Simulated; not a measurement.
# Li2O8P2Ni2, PBE: a self-consistent calculation at fixed positions

Program: an electronic-structure code (development build), plane waves with its own PAW datasets. The cell is strained, with displaced atoms. It was generated, and needn't be a real material.

## Input

Lengths are in Å, energies in eV and positions fractional. Keys for the starting density, mixing and convergence are left out.

```yaml
crystal:
  lattice:
    - [2.675783, 4.233461, 0.054824]
    - [2.66818, -4.228449, -0.118772]
    - [0.073091, -0.13081, -6.053472]
  atoms:
    - { symbol: Li, position: [0.664129, 0.319022, 0.744801] }
    - { symbol: Li, position: [0.332483, 0.672648, 0.252708] }
    - { symbol: O, position: [0.218917, 0.737961, 0.95329] }
    - { symbol: O, position: [0.760866, 0.258009, 0.452905] }
    - { symbol: O, position: [0.747701, 0.241726, 0.03821] }
    - { symbol: O, position: [0.242635, 0.7471, 0.550999] }
    - { symbol: P, position: [0.344211, 0.648156, 0.748944] }
    - { symbol: P, position: [0.63991, 0.35227, 0.251503] }
    - { symbol: O, position: [0.671203, 0.740263, 0.729928] }
    - { symbol: O, position: [0.288729, 0.227126, 0.262484] }
    - { symbol: O, position: [0.776489, 0.698109, 0.251577] }
    - { symbol: O, position: [0.2503, 0.315116, 0.760304] }
    - { symbol: Ni, position: [0.02347, 0.011772, 0.991671] }
    - { symbol: Ni, position: [0.004233, 0.010581, 0.507578] }
kpoints:
  mp_grid: { grid: [4, 4, 3], shift: [0.5, 0.5, 0.0] }
magnetization:
  spin_polarized: false
scf:
  occupations: { method: fermi_dirac }
  lower_state_search: "off"
hamiltonian:
  pseudopotentials: { kind: paw }
  xc: pbe
basis:
  ecutwfc: 420
```

## Result

- Free energy: -18142.7782 eV per cell, -1295.9127 eV per atom (its zero depends on the PAW datasets)
- Energy extrapolated to zero smearing: -18142.6182 eV per cell
- Valence electrons: 100
- k-points at the start of the run: 24
- Spin: not polarised

Electrons near each atom are the smooth valence density's integral over a sphere (radii in Å: Li 1.40, O 0.95, P 1.39, Ni 1.38). The spheres may overlap, only waves up to 11 Å⁻¹ are summed, and the values aren't ionic charges.

| Atom | Electrons |
|---|---|
| Li 1 | 3.59 |
| Li 2 | 3.28 |
| O 3 | 5.88 |
| O 4 | 5.95 |
| O 5 | 5.80 |
| O 6 | 6.02 |
| P 7 | 10.53 |
| P 8 | 9.27 |
| O 9 | 5.93 |
| O 10 | 5.85 |
| O 11 | 5.86 |
| O 12 | 5.94 |
| Ni 13 | 17.49 |
| Ni 14 | 17.47 |

Long-wave Fourier components of the smooth valence density, as its integral over the cell times exp(-iG·r), in electrons:

| h k l | d, Å | Re | Im |
|---|---|---|---|
| 0 0 1 | 6.048 | -0.88 | 2.06 |
| 1 0 0 | 4.522 | 23.8 | -3.30 |
| 0 1 0 | 4.511 | 21.7 | -1.98 |
| 1 -1 0 | 4.228 | 24.5 | -1.21 |
| 0 1 1 | 3.693 | -5.88 | -0.70 |
| 1 0 -1 | 3.625 | -5.80 | -2.03 |
| 1 0 1 | 3.618 | 7.00 | -2.34 |
| 0 1 -1 | 3.544 | 5.93 | -0.74 |
| 1 -1 -1 | 3.536 | 7.68 | -2.84 |
| 1 -1 1 | 3.399 | -8.74 | -0.96 |
| 0 0 2 | 3.024 | 17.6 | 0.55 |
| 1 1 0 | 2.671 | 31.8 | -3.40 |
| 0 1 2 | 2.563 | 32.3 | -2.45 |
| 1 0 -2 | 2.516 | 28.9 | -2.21 |

This state isn't known to be the ground state.
